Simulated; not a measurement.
# Cu4F4Cl4H4, r2SCAN +U: a self-consistent calculation at fixed positions

Program: an electronic-structure code (development build), plane waves with its own PAW datasets. The cell is a known structure type with other elements put in, at an estimated volume. It was generated, and needn't be a real material.

## Input

Lengths are in Å, energies in eV and positions fractional. Keys for the starting density, mixing and convergence are left out.

```yaml
crystal:
  lattice:
    - [3.749551, 0.0, 5.001688]
    - [0.0, 6.801659, 0.0]
    - [-2.674924, 0.0, 5.001688]
  atoms:
    - { symbol: Cu, position: [0.03201, 0.11772, 0.25376] }
    - { symbol: Cu, position: [0.96799, 0.61772, 0.24624] }
    - { symbol: Cu, position: [0.96799, 0.88228, 0.74624] }
    - { symbol: Cu, position: [0.03201, 0.38228, 0.75376] }
    - { symbol: F, position: [0.8807, 0.1478, 0.6511] }
    - { symbol: F, position: [0.1193, 0.6478, 0.8489] }
    - { symbol: F, position: [0.1193, 0.8522, 0.3489] }
    - { symbol: F, position: [0.8807, 0.3522, 0.1511] }
    - { symbol: Cl, position: [0.3115, 0.0907, 0.8219] }
    - { symbol: Cl, position: [0.6885, 0.5907, 0.6781] }
    - { symbol: Cl, position: [0.6885, 0.9093, 0.1781] }
    - { symbol: Cl, position: [0.3115, 0.4093, 0.3219] }
    - { symbol: H, position: [0.674, 0.128, 0.854] }
    - { symbol: H, position: [0.326, 0.628, 0.646] }
    - { symbol: H, position: [0.326, 0.872, 0.146] }
    - { symbol: H, position: [0.674, 0.372, 0.354] }
kpoints:
  mp_grid: { grid: [3, 3, 4], shift: [0.0, 0.5, 0.0] }
magnetization:
  spin_polarized: false
scf:
  occupations: { method: fermi_dirac, width: 0.0371 }
  lower_state_search: "off"
hamiltonian:
  pseudopotentials: { kind: paw }
  xc: r2scan
  hubbard:
    projectors: all-electron-ortho-atomic
    sites: [{ species: Cu, l: d, u_eff: 4.26 }]
basis:
  ecutwfc: 500
```

## Result

- Free energy: -34156.5386 eV per cell, -2134.7837 eV per atom (its zero depends on the PAW datasets)
- Energy extrapolated to zero smearing: -34156.5386 eV per cell
- Valence electrons: 136
- k-points at the start of the run: 14
- Spin: not polarised

Electrons near each atom are the smooth valence density's integral over a sphere (radii in Å: Cu 1.40, F 0.96, Cl 1.28, H 0.66). The spheres may overlap, only waves up to 11 Å⁻¹ are summed, and the values aren't ionic charges.

| Atom | Electrons |
|---|---|
| Cu 1 | 18.57 |
| Cu 2 | 18.57 |
| Cu 3 | 18.57 |
| Cu 4 | 18.57 |
| F 5 | 6.74 |
| F 6 | 6.74 |
| F 7 | 6.74 |
| F 8 | 6.74 |
| Cl 9 | 6.19 |
| Cl 10 | 6.19 |
| Cl 11 | 6.19 |
| Cl 12 | 6.19 |
| H 13 | 0.42 |
| H 14 | 0.42 |
| H 15 | 0.42 |
| H 16 | 0.42 |

Eigenvalues of the Hubbard occupation matrices (for one spin):

- Cu 1 3d: 0.98 0.99 1.00 1.00 1.00
- Cu 2 3d: 0.98 0.99 1.00 1.00 1.00
- Cu 3 3d: 0.98 0.99 1.00 1.00 1.00
- Cu 4 3d: 0.98 0.99 1.00 1.00 1.00

Long-wave Fourier components of the smooth valence density, as its integral over the cell times exp(-iG·r), in electrons:

| h k l | d, Å | Re | Im |
|---|---|---|---|
| 1 0 0 | 5.665 | 77.1 | 0.00 |
| 1 1 0 | 4.353 | -4.03 | 0.00 |
| 1 -1 0 | 4.353 | 4.03 | 0.00 |
| 0 1 1 | 4.101 | -1.41 | 0.00 |
| 0 1 -1 | 4.101 | -1.41 | 0.00 |
| 1 1 1 | 4.029 | -15.6 | 0.00 |
| 1 -1 1 | 4.029 | -15.6 | 0.00 |
| 0 2 0 | 3.401 | 6.03 | 0.00 |
| 1 2 0 | 2.916 | -1.31 | 0.00 |
| 1 -2 0 | 2.916 | -1.31 | 0.00 |
| 1 1 -1 | 2.891 | -1.29 | 0.00 |
| 1 -1 -1 | 2.891 | -1.29 | 0.00 |
| 0 2 1 | 2.836 | -28.9 | 0.00 |
| 0 2 -1 | 2.836 | 28.9 | 0.00 |

This state isn't known to be the ground state.
